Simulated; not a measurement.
# Cl4Rb2Mn, PBE: a self-consistent calculation at fixed positions

Program: an electronic-structure code (development build), plane waves with its own PAW datasets. The cell is a slab in vacuum. It was generated, and needn't be a real material.

## Input

Lengths are in Å, energies in eV and positions fractional. Keys for the starting density, mixing and convergence are left out.

```yaml
crystal:
  lattice:
    - [5.075899, 0.0, 0.0]
    - [2.394434, -8.421052, 0.0]
    - [0.0, 0.0, 15.38576]
  atoms:
    - { symbol: Cl, position: [0.124818, 0.73117, 0.082111] }
    - { symbol: Cl, position: [0.775427, 0.464092, 0.288928] }
    - { symbol: Rb, position: [0.34333, 0.377831, 0.144586] }
    - { symbol: Rb, position: [0.607769, 0.822028, 0.226102] }
    - { symbol: Cl, position: [0.47465, 0.024734, 0.021989] }
    - { symbol: Cl, position: [0.983703, 0.093865, 0.182873] }
    - { symbol: Mn, position: [0.025669, 0.01551, 0.02871] }
kpoints:
  mp_grid: { grid: [4, 2, 1], shift: [0.0, 0.0, 0.0] }
magnetization:
  spin_polarized: false
scf:
  occupations: { method: fermi_dirac }
hamiltonian:
  pseudopotentials: { kind: paw }
  xc: pbe
basis:
  ecutwfc: 420
```

## Result

- Free energy: -14757.4991 eV per cell, -2108.2142 eV per atom (its zero depends on the PAW datasets)
- Energy extrapolated to zero smearing: -14757.3226 eV per cell
- Valence electrons: 61
- k-points at the start of the run: 6
- Spin: not polarised

Electrons near each atom are the smooth valence density's integral over a sphere (radii in Å: Cl 1.28, Rb 1.40, Mn 1.40). The spheres may overlap, only waves up to 11 Å⁻¹ are summed, and the values aren't ionic charges.

| Atom | Electrons |
|---|---|
| Cl 1 | 6.17 |
| Cl 2 | 6.16 |
| Rb 3 | 7.44 |
| Rb 4 | 7.44 |
| Cl 5 | 6.20 |
| Cl 6 | 6.15 |
| Mn 7 | 13.97 |

Long-wave Fourier components of the smooth valence density, as the integral over the cell of the density times exp(-iG·r), in electrons:

| h k l | d, Å | Re | Im |
|---|---|---|---|
| 0 0 1 | 15.386 | 34.8 | -35.3 |
| 0 1 0 | 8.421 | 16.2 | 0.63 |
| 0 0 2 | 7.693 | 3.18 | -23.6 |
| 0 1 1 | 7.387 | 20.6 | -0.47 |
| 0 1 -1 | 7.387 | 19.3 | 0.62 |
| 0 1 2 | 5.680 | 17.5 | -8.65 |
| 0 1 -2 | 5.680 | 17.9 | 7.99 |
| 0 0 3 | 5.129 | 5.73 | -5.41 |
| 1 0 0 | 4.882 | 8.75 | -2.02 |
| 1 1 0 | 4.837 | 8.36 | -3.56 |
| 1 0 1 | 4.654 | 12.4 | -11.5 |
| 1 0 -1 | 4.654 | 6.03 | -8.18 |
| 1 1 1 | 4.614 | 5.73 | 2.78 |
| 1 1 -1 | 4.614 | 13.6 | 5.54 |

This state isn't known to be the ground state. Spin polarisation was switched off, and a magnetic state may lie much lower.
